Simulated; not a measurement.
# SrSnHGa, HSE06: a self-consistent calculation at fixed positions

Program: an electronic-structure code (development build), plane waves with its own PAW datasets. The cell is strained, with displaced atoms. It was generated, and needn't be a real material.

## Input

Lengths are in Å, energies in eV and positions fractional. Keys for the starting density, mixing and convergence are left out.

```yaml
crystal:
  lattice:
    - [4.534812, 0.005868, 0.016013]
    - [-2.262324, 3.940549, -0.004431]
    - [0.018543, 0.004781, 5.314065]
  atoms:
    - { symbol: Sr, position: [0.991658, 0.003932, 0.008843] }
    - { symbol: Sn, position: [0.31681, 0.64744, 0.469045] }
    - { symbol: H, position: [0.651815, 0.313641, 0.934463] }
    - { symbol: Ga, position: [0.680281, 0.330996, 0.593458] }
kpoints:
  mp_grid: { grid: [3, 3, 2], shift: [0, 0, 0] }
magnetization:
  spin_polarized: false
scf:
  occupations: { method: gaussian, width: 0.0917 }
hamiltonian:
  pseudopotentials: { kind: paw }
  xc: hse06
basis:
  ecutwfc: 420
```

## Result

The hybrid ran on the mesh above. Its free energy and density were then corrected to a 5×5×4 mesh, by adding the change that a PBE run showed between the two meshes.

- Free energy: -13376.4134 eV per cell, -3344.1033 eV per atom (its zero depends on the PAW datasets)
- Valence electrons: 38
- k-points at the start of the run: 10
- Spin: not polarised

Electrons near each atom are the smooth valence density's integral over a sphere (radii in Å: Sr 1.40, Sn 1.40, H 0.66, Ga 1.40). The spheres may overlap, only waves up to 11 Å⁻¹ are summed, and the values aren't ionic charges.

| Atom | Electrons |
|---|---|
| Sr 1 | 7.93 |
| Sn 2 | 12.34 |
| H 3 | 0.65 |
| Ga 4 | 12.00 |

Long-wave Fourier components of the smooth valence density, as its integral over the cell times exp(-iG·r), in electrons:

| h k l | d, Å | Re | Im |
|---|---|---|---|
| 0 0 1 | 5.314 | -12.6 | 4.00 |
| 0 1 0 | 3.943 | -5.42 | -1.90 |
| 1 0 0 | 3.936 | -3.03 | 1.15 |
| 1 -1 0 | 3.927 | -5.40 | 0.16 |
| 1 0 1 | 3.173 | 4.72 | -0.51 |
| 0 1 1 | 3.170 | 19.5 | -2.55 |
| 1 -1 1 | 3.166 | 19.0 | -3.85 |
| 0 1 -1 | 3.164 | 7.26 | 1.21 |
| 1 0 -1 | 3.152 | 17.6 | 3.35 |
| 1 -1 -1 | 3.150 | 7.09 | 1.41 |
| 0 0 2 | 2.657 | 14.3 | -5.05 |
| 1 1 0 | 2.277 | 17.1 | 1.03 |
| 1 -2 0 | 2.272 | 17.1 | -1.48 |
| 2 -1 0 | 2.267 | 17.1 | -0.45 |

This state isn't known to be the ground state.
